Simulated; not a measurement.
# Ca3Ge2, RPBE: a self-consistent calculation at fixed positions

Program: an electronic-structure code (development build), plane waves with its own PAW datasets. The cell is a known structure type with other elements put in, then strained and with its atoms displaced. It was generated, and needn't be a real material.

## Input

Lengths are in Å, energies in eV and positions fractional. Keys for the starting density, mixing and convergence are left out.

```yaml
crystal:
  lattice:
    - [5.347282, -0.045104, -0.082058]
    - [-2.712702, 4.548737, 0.075315]
    - [-2.771577, 1.572249, 5.381899]
  atoms:
    - { symbol: Ca, position: [0.021483, 0.010748, 0.006616] }
    - { symbol: Ca, position: [0.402518, 0.602691, 0.189146] }
    - { symbol: Ca, position: [0.609539, 0.40067, 0.807213] }
    - { symbol: Ge, position: [0.80955, 0.212256, 0.39931] }
    - { symbol: Ge, position: [0.197273, 0.801698, 0.618535] }
kpoints:
  mp_grid: { grid: [4, 4, 4], shift: [0.5, 0.5, 0.0] }
magnetization:
  spin_polarized: false
scf:
  occupations: { method: fermi_dirac, width: 0.0376 }
  lower_state_search: "off"
hamiltonian:
  pseudopotentials: { kind: paw }
  xc: rpbe
basis:
  ecutwfc: 420
```

## Result

- Free energy: -14065.1396 eV per cell, -2813.0279 eV per atom (its zero depends on the PAW datasets)
- Energy extrapolated to zero smearing: -14065.1301 eV per cell
- Valence electrons: 58
- k-points at the start of the run: 32
- Spin: not polarised

Electrons near each atom are the smooth valence density's integral over a sphere (radii in Å: Ca 1.40, Ge 1.40). The spheres may overlap, only waves up to 11 Å⁻¹ are summed, and the values aren't ionic charges.

| Atom | Electrons |
|---|---|
| Ca 1 | 8.51 |
| Ca 2 | 8.52 |
| Ca 3 | 8.52 |
| Ge 4 | 12.68 |
| Ge 5 | 12.70 |

Long-wave Fourier components of the smooth valence density, as its integral over the cell times exp(-iG·r), in electrons:

| h k l | d, Å | Re | Im |
|---|---|---|---|
| 0 0 1 | 5.327 | -5.19 | 0.80 |
| 1 -1 -1 | 4.494 | 1.45 | 0.71 |
| 1 0 0 | 4.371 | 3.68 | -0.71 |
| 0 1 0 | 4.337 | 1.99 | -0.64 |
| 1 0 -1 | 3.999 | -8.77 | -1.50 |
| 0 1 1 | 3.963 | -8.06 | 1.10 |
| 1 -1 0 | 3.951 | -7.39 | -0.98 |
| 1 -1 -2 | 3.080 | 4.17 | 1.70 |
| 1 0 1 | 2.980 | 2.27 | -1.21 |
| 0 1 -1 | 2.973 | 3.71 | 0.16 |
| 2 -1 -1 | 2.672 | 32.8 | -0.56 |
| 0 0 2 | 2.663 | 0.86 | -0.96 |
| 1 -2 -1 | 2.646 | 32.7 | 2.11 |
| 1 0 -2 | 2.643 | 32.3 | 0.71 |

This state isn't known to be the ground state.
